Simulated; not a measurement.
# Lu2Sb2Al2N7, r2SCAN: a self-consistent calculation at fixed positions

Program: an electronic-structure code (development build), plane waves with its own PAW datasets. The cell is a known structure type with other elements put in, at an estimated volume. It was generated, and needn't be a real material.

## Input

Lengths are in Å, energies in eV and positions fractional. Keys for the starting density, mixing and convergence are left out.

```yaml
crystal:
  lattice:
    - [5.417674, 0.0, 0.0]
    - [-2.708837, 4.691845, 0.0]
    - [0.0, 0.0, 7.73816]
  atoms:
    - { symbol: Lu, position: [0.33333, 0.66667, 0.58969] }
    - { symbol: Lu, position: [0.66667, 0.33333, 0.41031] }
    - { symbol: Sb, position: [0.33333, 0.66667, 0.15516] }
    - { symbol: Sb, position: [0.66667, 0.33333, 0.84484] }
    - { symbol: Al, position: [0.0, 0.0, 0.21158] }
    - { symbol: Al, position: [0.0, 0.0, 0.78842] }
    - { symbol: "N", position: [0.16874, 0.83126, 0.2895] }
    - { symbol: "N", position: [0.16874, 0.33748, 0.2895] }
    - { symbol: "N", position: [0.66252, 0.83126, 0.2895] }
    - { symbol: "N", position: [0.83126, 0.16874, 0.7105] }
    - { symbol: "N", position: [0.33748, 0.16874, 0.7105] }
    - { symbol: "N", position: [0.83126, 0.66252, 0.7105] }
    - { symbol: "N", position: [0.0, 0.0, 0.0] }
kpoints:
  mp_grid: { grid: [4, 4, 3], shift: [0.0, 0.0, 0.5] }
magnetization:
  spin_polarized: false
scf:
  occupations: { method: fermi_dirac }
  lower_state_search: "off"
hamiltonian:
  pseudopotentials: { kind: paw }
  xc: r2scan
basis:
  ecutwfc: 500
```

## Result

- Free energy: -46257.7484 eV per cell, -3558.2883 eV per atom (its zero depends on the PAW datasets)
- Energy extrapolated to zero smearing: -46257.5669 eV per cell
- Valence electrons: 121
- k-points at the start of the run: 9
- Spin: not polarised

Electrons near each atom are the smooth valence density's integral over a sphere (radii in Å: Lu 1.40, Sb 1.40, Al 1.40, N 1.02). The spheres may overlap, only waves up to 11 Å⁻¹ are summed, and the values aren't ionic charges.

| Atom | Electrons |
|---|---|
| Lu 1 | 22.54 |
| Lu 2 | 22.54 |
| Sb 3 | 14.18 |
| Sb 4 | 14.18 |
| Al 5 | 5.58 |
| Al 6 | 5.58 |
| N 7 | 5.12 |
| N 8 | 5.12 |
| N 9 | 5.12 |
| N 10 | 5.12 |
| N 11 | 5.12 |
| N 12 | 5.12 |
| N 13 | 5.03 |

Long-wave Fourier components of the smooth valence density, as its integral over the cell times exp(-iG·r), in electrons:

| h k l | d, Å | Re | Im |
|---|---|---|---|
| 0 0 1 | 7.738 | -25.1 | 0.00 |
| 1 0 0 | 4.692 | -20.7 | 0.00 |
| 1 -1 0 | 4.692 | -20.7 | 0.00 |
| 0 1 0 | 4.692 | -20.7 | 0.00 |
| 0 1 1 | 4.012 | 18.9 | 0.00 |
| 0 1 -1 | 4.012 | 9.77 | 0.00 |
| 1 0 1 | 4.012 | 9.77 | 0.00 |
| 1 0 -1 | 4.012 | 18.9 | 0.00 |
| 1 -1 1 | 4.012 | 18.9 | 0.00 |
| 1 -1 -1 | 4.012 | 9.77 | 0.00 |
| 0 0 2 | 3.869 | -10.4 | 0.00 |
| 0 1 2 | 2.985 | 33.3 | 0.00 |
| 0 1 -2 | 2.985 | -42.4 | 0.00 |
| 1 0 2 | 2.985 | -42.4 | 0.00 |

This state isn't known to be the ground state.
